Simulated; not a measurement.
# Mn2Sb2S4Br2, r2SCAN: a self-consistent calculation at fixed positions

Program: an electronic-structure code (development build), plane waves with its own PAW datasets. The cell is disordered. It was generated, and needn't be a real material.

## Input

Lengths are in Å, energies in eV and positions fractional. Keys for the starting density, mixing and convergence are left out.

```yaml
crystal:
  lattice:
    - [6.151029, 0.455975, 0.728586]
    - [-0.272535, 6.570021, 0.091791]
    - [0.0816, -1.261709, 5.93786]
  atoms:
    - { symbol: Mn, position: [0.444194, 0.518921, 0.920162] }
    - { symbol: Sb, position: [0.529531, 0.899948, 0.298971] }
    - { symbol: Sb, position: [0.257527, 0.321982, 0.331917] }
    - { symbol: S, position: [0.997422, 0.696951, 0.021809] }
    - { symbol: S, position: [0.968722, 0.992295, 0.399825] }
    - { symbol: Br, position: [0.08785, 0.229796, 0.801699] }
    - { symbol: Br, position: [0.738368, 0.276134, 0.168189] }
    - { symbol: S, position: [0.227349, 0.811741, 0.668882] }
    - { symbol: S, position: [0.641602, 0.009147, 0.761934] }
    - { symbol: Mn, position: [0.836711, 0.592331, 0.572863] }
kpoints:
  mp_grid: { grid: [3, 3, 3], shift: [0.5, 0.5, 0.5] }
magnetization:
  spin_polarized: false
scf:
  occupations: { method: fermi_dirac, width: 0.0324 }
  lower_state_search: "off"
hamiltonian:
  pseudopotentials: { kind: paw }
  xc: r2scan
basis:
  ecutwfc: 500
```

## Result

- Free energy: -30002.3228 eV per cell, -3000.2323 eV per atom (its zero depends on the PAW datasets)
- Energy extrapolated to zero smearing: -30002.3050 eV per cell
- Valence electrons: 98
- k-points at the start of the run: 14
- Spin: not polarised

Electrons near each atom are the smooth valence density's integral over a sphere (radii in Å: Mn 1.40, Sb 1.40, S 1.32, Br 1.40). The spheres may overlap, only waves up to 11 Å⁻¹ are summed, and the values aren't ionic charges.

| Atom | Electrons |
|---|---|
| Mn 1 | 13.71 |
| Sb 2 | 12.79 |
| Sb 3 | 12.79 |
| S 4 | 4.97 |
| S 5 | 5.02 |
| Br 6 | 6.00 |
| Br 7 | 6.04 |
| S 8 | 4.99 |
| S 9 | 5.01 |
| Mn 10 | 13.70 |

Long-wave Fourier components of the smooth valence density, as its integral over the cell times exp(-iG·r), in electrons:

| h k l | d, Å | Re | Im |
|---|---|---|---|
| 0 1 0 | 6.440 | -9.98 | 3.01 |
| 1 0 0 | 6.161 | -7.16 | -0.91 |
| 0 0 1 | 5.911 | -6.90 | -4.71 |
| 0 1 -1 | 4.866 | 1.12 | 6.70 |
| 1 1 0 | 4.585 | -12.6 | 0.70 |
| 1 0 1 | 4.551 | -14.2 | 2.33 |
| 1 -1 0 | 4.330 | 8.82 | 6.05 |
| 1 0 -1 | 4.027 | -7.08 | -12.1 |
| 0 1 1 | 3.977 | -14.3 | -13.5 |
| 1 -1 1 | 3.929 | 10.9 | 11.1 |
| 1 1 -1 | 3.717 | 19.2 | -4.08 |
| 1 1 1 | 3.536 | 24.5 | 18.5 |
| 0 2 0 | 3.220 | 7.18 | 4.03 |
| 1 -1 -1 | 3.176 | -5.01 | 5.83 |

This state isn't known to be the ground state.
